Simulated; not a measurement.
# Sm2B12, PBE: a self-consistent calculation at fixed positions

Program: an electronic-structure code (development build), plane waves with its own PAW datasets. The cell is disordered. It was generated, and needn't be a real material.

## Input

Lengths are in Å, energies in eV and positions fractional. Keys for the starting density, mixing and convergence are left out.

```yaml
crystal:
  lattice:
    - [5.51711, -0.713524, 0.496152]
    - [-0.450719, 5.889298, 0.201247]
    - [1.11023, 0.342843, 4.753966]
  atoms:
    - { symbol: Sm, position: [0.833978, 0.529722, 0.12064] }
    - { symbol: Sm, position: [0.749118, 0.886434, 0.607445] }
    - { symbol: B, position: [0.220213, 0.318043, 0.859825] }
    - { symbol: B, position: [0.040048, 0.416183, 0.618198] }
    - { symbol: B, position: [0.33519, 0.61316, 0.983336] }
    - { symbol: B, position: [0.598021, 0.153368, 0.985002] }
    - { symbol: B, position: [0.903113, 0.107055, 0.075622] }
    - { symbol: B, position: [0.319626, 0.820572, 0.25861] }
    - { symbol: B, position: [0.219015, 0.009563, 0.001128] }
    - { symbol: B, position: [0.568226, 0.262578, 0.618822] }
    - { symbol: B, position: [0.243733, 0.077333, 0.445259] }
    - { symbol: B, position: [0.177735, 0.335763, 0.252135] }
    - { symbol: B, position: [0.246731, 0.799779, 0.665804] }
    - { symbol: B, position: [0.401589, 0.532644, 0.517612] }
kpoints:
  mp_grid: { grid: [4, 3, 4], shift: [0.5, 0.0, 0.5] }
magnetization:
  spin_polarized: false
scf:
  occupations: { method: fermi_dirac }
  lower_state_search: "off"
hamiltonian:
  pseudopotentials: { kind: paw }
  xc: pbe
basis:
  ecutwfc: 420
```

## Result

- Free energy: -18341.8659 eV per cell, -1310.1333 eV per atom (its zero depends on the PAW datasets)
- Energy extrapolated to zero smearing: -18341.2302 eV per cell
- Valence electrons: 68
- k-points at the start of the run: 24
- Spin: not polarised

Electrons near each atom are the smooth valence density's integral over a sphere (radii in Å: Sm 1.40, B 1.15). The spheres may overlap, only waves up to 11 Å⁻¹ are summed, and the values aren't ionic charges.

| Atom | Electrons |
|---|---|
| Sm 1 | 13.94 |
| Sm 2 | 13.89 |
| B 3 | 3.22 |
| B 4 | 2.75 |
| B 5 | 2.87 |
| B 6 | 2.68 |
| B 7 | 2.79 |
| B 8 | 2.84 |
| B 9 | 2.78 |
| B 10 | 2.60 |
| B 11 | 2.75 |
| B 12 | 2.95 |
| B 13 | 2.85 |
| B 14 | 2.83 |

Long-wave Fourier components of the smooth valence density, as the integral over the cell of the density times exp(-iG·r), in electrons:

| h k l | d, Å | Re | Im |
|---|---|---|---|
| 0 1 0 | 5.720 | -2.18 | 4.91 |
| 1 0 0 | 5.173 | 4.46 | 10.1 |
| 0 0 1 | 4.609 | 0.49 | 0.28 |
| 1 -1 0 | 4.390 | 1.41 | 0.75 |
| 1 0 1 | 4.186 | 4.21 | -5.38 |
| 0 1 1 | 3.898 | -12.7 | 4.76 |
| 1 -1 1 | 3.462 | -17.0 | -5.42 |
| 1 1 0 | 3.451 | -9.88 | -0.61 |
| 0 1 -1 | 3.343 | -7.45 | -13.2 |
| 1 1 1 | 3.300 | -10.2 | -9.47 |
| 1 0 -1 | 2.991 | 4.40 | 3.06 |
| 1 -1 -1 | 2.955 | 2.06 | -13.4 |
| 0 2 0 | 2.860 | 8.16 | 4.94 |
| 1 -2 0 | 2.800 | 8.19 | 6.82 |

This state isn't known to be the ground state. Spin polarisation was switched off, and a magnetic state may lie much lower.
